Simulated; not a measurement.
# Si4Nb4Ir4, PBE: a self-consistent calculation at fixed positions

Program: an electronic-structure code (development build), plane waves with its own PAW datasets. The cell is disordered. It was generated, and needn't be a real material.

## Input

Lengths are in Å, energies in eV and positions fractional. Keys for the starting density, mixing and convergence are left out.

```yaml
crystal:
  lattice:
    - [4.936256, 0.875578, -0.565633]
    - [-0.282511, 5.735476, 0.172596]
    - [0.974482, -0.073093, 6.436966]
  atoms:
    - { symbol: Si, position: [0.289202, 0.291126, 0.686455] }
    - { symbol: Si, position: [0.001269, 0.913816, 0.633971] }
    - { symbol: Si, position: [0.937675, 0.404365, 0.14574] }
    - { symbol: Si, position: [0.366482, 0.836668, 0.323286] }
    - { symbol: Nb, position: [0.849705, 0.37561, 0.523984] }
    - { symbol: Nb, position: [0.362742, 0.407658, 0.327325] }
    - { symbol: Nb, position: [0.292374, 0.093214, 0.019884] }
    - { symbol: Nb, position: [0.207347, 0.640048, 0.911932] }
    - { symbol: Ir, position: [0.791559, 0.167737, 0.88958] }
    - { symbol: Ir, position: [0.910227, 0.969246, 0.278089] }
    - { symbol: Ir, position: [0.689344, 0.742074, 0.014193] }
    - { symbol: Ir, position: [0.570739, 0.781148, 0.640587] }
kpoints:
  mp_grid: { grid: [4, 3, 3], shift: [0.5, 0.5, 0.5] }
magnetization:
  spin_polarized: false
scf:
  occupations: { method: fermi_dirac }
  lower_state_search: "off"
hamiltonian:
  pseudopotentials: { kind: paw }
  xc: pbe
basis:
  ecutwfc: 420
```

## Result

- Free energy: -68492.9551 eV per cell, -5707.7463 eV per atom (its zero depends on the PAW datasets)
- Energy extrapolated to zero smearing: -68492.7963 eV per cell
- Valence electrons: 136
- k-points at the start of the run: 18
- Spin: not polarised

Electrons near each atom are the smooth valence density's integral over a sphere (radii in Å: Si 1.40, Nb 1.40, Ir 1.40). The spheres may overlap, only waves up to 11 Å⁻¹ are summed, and the values aren't ionic charges.

| Atom | Electrons |
|---|---|
| Si 1 | 3.82 |
| Si 2 | 3.96 |
| Si 3 | 4.29 |
| Si 4 | 4.03 |
| Nb 5 | 11.57 |
| Nb 6 | 11.60 |
| Nb 7 | 11.89 |
| Nb 8 | 11.65 |
| Ir 9 | 16.27 |
| Ir 10 | 16.21 |
| Ir 11 | 16.41 |
| Ir 12 | 16.23 |

Long-wave Fourier components of the smooth valence density, as the integral over the cell of the density times exp(-iG·r), in electrons:

| h k l | d, Å | Re | Im |
|---|---|---|---|
| 0 0 1 | 6.507 | 15.9 | 1.30 |
| 0 1 0 | 5.702 | 9.89 | 7.39 |
| 1 0 0 | 5.005 | -0.42 | 17.2 |
| 0 1 1 | 4.304 | 5.46 | 0.69 |
| 0 1 -1 | 4.274 | 15.7 | 7.32 |
| 1 0 1 | 4.031 | -5.85 | -10.1 |
| 1 1 0 | 4.011 | 2.63 | -3.68 |
| 1 0 -1 | 3.906 | 7.70 | 6.81 |
| 1 -1 0 | 3.554 | 11.1 | 23.6 |
| 1 1 1 | 3.463 | 8.96 | 2.31 |
| 1 1 -1 | 3.368 | -16.2 | 8.02 |
| 0 0 2 | 3.253 | 11.5 | 7.98 |
| 1 -1 1 | 3.144 | -8.24 | -21.8 |
| 1 -1 -1 | 3.095 | 7.82 | 18.0 |

This state isn't known to be the ground state.
